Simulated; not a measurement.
# Re4B4, a composed functional: a self-consistent calculation at fixed positions

Program: an electronic-structure code (development build), plane waves with its own PAW datasets. The cell is a known structure type with other elements put in, at an estimated volume. It was generated, and needn't be a real material.

## Input

Lengths are in Å, energies in eV and positions fractional. Keys for the starting density, mixing and convergence are left out.

```yaml
crystal:
  lattice:
    - [4.26449218, 0.0, 0.0]
    - [0.0, 4.26449218, 0.0]
    - [0.0, 0.0, 4.26449218]
  atoms:
    - { symbol: Re, position: [0.14, 0.14, 0.14] }
    - { symbol: Re, position: [0.36, 0.86, 0.64] }
    - { symbol: Re, position: [0.64, 0.36, 0.86] }
    - { symbol: Re, position: [0.86, 0.64, 0.36] }
    - { symbol: B, position: [0.84, 0.84, 0.84] }
    - { symbol: B, position: [0.66, 0.16, 0.34] }
    - { symbol: B, position: [0.34, 0.66, 0.16] }
    - { symbol: B, position: [0.16, 0.34, 0.66] }
kpoints:
  mp_grid: { grid: [3, 3, 3], shift: [0, 0, 0] }
magnetization:
  spin_polarized: false
scf:
  occupations: { method: gaussian, width: 0.0776 }
hamiltonian:
  pseudopotentials: { kind: paw }
  xc: { preset: r2scan0, exx: 0.18 }
basis:
  ecutwfc: 500
```

## Result

The hybrid ran on the mesh above. Its free energy and density were then corrected to a 4×4×4 mesh, by adding the change that an r2SCAN run showed between the two meshes.

- Free energy: -44136.0215 eV per cell, -5517.0027 eV per atom (its zero depends on the PAW datasets)
- Valence electrons: 72
- k-points at the start of the run: 4
- Spin: not polarised

Electrons near each atom are the smooth valence density's integral over a sphere (radii in Å: Re 1.40, B 1.15). The spheres may overlap, only waves up to 11 Å⁻¹ are summed, and the values aren't ionic charges.

| Atom | Electrons |
|---|---|
| Re 1 | 14.53 |
| Re 2 | 14.53 |
| Re 3 | 14.53 |
| Re 4 | 14.53 |
| B 5 | 3.27 |
| B 6 | 3.27 |
| B 7 | 3.27 |
| B 8 | 3.27 |

Long-wave Fourier components of the smooth valence density, as its integral over the cell times exp(-iG·r), in electrons:

| h k l | d, Å | Re | Im |
|---|---|---|---|
| 0 1 1 | 3.015 | 0.00 | -13.8 |
| 0 1 -1 | 3.015 | 0.00 | -13.8 |
| 1 0 1 | 3.015 | 0.00 | -13.8 |
| 1 0 -1 | 3.015 | 0.00 | 13.8 |
| 1 1 0 | 3.015 | 0.00 | -13.8 |
| 1 -1 0 | 3.015 | 0.00 | -13.8 |
| 1 1 1 | 2.462 | 7.28 | 9.46 |
| 1 1 -1 | 2.462 | 7.28 | -9.46 |
| 1 -1 1 | 2.462 | 7.28 | -9.46 |
| 1 -1 -1 | 2.462 | 7.28 | 9.46 |
| 0 0 2 | 2.132 | -4.78 | 0.00 |
| 0 2 0 | 2.132 | -4.78 | 0.00 |
| 2 0 0 | 2.132 | -4.78 | 0.00 |
| 0 1 2 | 1.907 | 0.00 | -9.46 |

This state isn't known to be the ground state.
